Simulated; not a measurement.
# F6KTl2Mo, a composed functional: a self-consistent calculation at fixed positions

Program: an electronic-structure code (development build), plane waves with its own PAW datasets. The cell is strained, with displaced atoms. It was generated, and needn't be a real material.

## Input

Lengths are in Å, energies in eV and positions fractional. Keys for the starting density, mixing and convergence are left out.

```yaml
crystal:
  lattice:
    - [-0.005282, 4.332467, 4.33089]
    - [4.35669, -0.007217, 4.332826]
    - [4.361718, 4.339431, -0.012246]
  atoms:
    - { symbol: F, position: [0.780647, 0.211896, 0.235832] }
    - { symbol: F, position: [0.235044, 0.764748, 0.219272] }
    - { symbol: F, position: [0.225861, 0.77306, 0.771155] }
    - { symbol: F, position: [0.775404, 0.223068, 0.77154] }
    - { symbol: F, position: [0.221883, 0.229174, 0.771689] }
    - { symbol: F, position: [0.773668, 0.769916, 0.231407] }
    - { symbol: K, position: [0.501852, 0.497812, 0.502583] }
    - { symbol: Tl, position: [0.259242, 0.256155, 0.242874] }
    - { symbol: Tl, position: [0.753749, 0.739342, 0.747044] }
    - { symbol: Mo, position: [0.994374, 0.007669, 0.001893] }
kpoints:
  mp_grid: { grid: [4, 4, 4], shift: [0.5, 0.0, 0.0] }
magnetization:
  spin_polarized: false
scf:
  occupations: { method: fermi_dirac }
  lower_state_search: "off"
hamiltonian:
  pseudopotentials: { kind: paw }
  xc: { exchange: r2scan, correlation: pbe }
basis:
  ecutwfc: 500
```

## Result

- Free energy: -34286.0283 eV per cell, -3428.6028 eV per atom (its zero depends on the PAW datasets)
- Energy extrapolated to zero smearing: -34285.8218 eV per cell
- Valence electrons: 91
- k-points at the start of the run: 32
- Spin: not polarised

Electrons near each atom are the smooth valence density's integral over a sphere (radii in Å: F 0.96, K 1.40, Tl 1.40, Mo 1.40). The spheres may overlap, only waves up to 11 Å⁻¹ are summed, and the values aren't ionic charges.

| Atom | Electrons |
|---|---|
| F 1 | 6.80 |
| F 2 | 6.78 |
| F 3 | 6.77 |
| F 4 | 6.79 |
| F 5 | 6.79 |
| F 6 | 6.78 |
| K 7 | 8.04 |
| Tl 8 | 11.09 |
| Tl 9 | 11.09 |
| Mo 10 | 13.33 |

Long-wave Fourier components of the smooth valence density, as its integral over the cell times exp(-iG·r), in electrons:

| h k l | d, Å | Re | Im |
|---|---|---|---|
| 0 0 1 | 5.028 | 9.27 | 0.01 |
| 0 1 0 | 5.020 | 8.57 | -0.40 |
| 1 0 0 | 5.017 | 9.42 | 0.38 |
| 1 1 1 | 5.009 | 10.8 | -0.04 |
| 0 1 1 | 4.362 | 11.4 | -1.01 |
| 1 0 1 | 4.340 | 11.3 | -0.21 |
| 1 1 0 | 4.338 | 11.4 | 0.58 |
| 1 0 -1 | 3.079 | 17.0 | -1.60 |
| 1 -1 0 | 3.076 | 17.2 | 1.34 |
| 1 1 2 | 3.076 | 17.0 | -0.44 |
| 0 1 -1 | 3.073 | 16.8 | 0.17 |
| 1 2 1 | 3.072 | 17.0 | -0.14 |
| 2 1 1 | 3.063 | 17.0 | -0.96 |
| 0 1 2 | 2.630 | 1.68 | -0.24 |

This state isn't known to be the ground state.
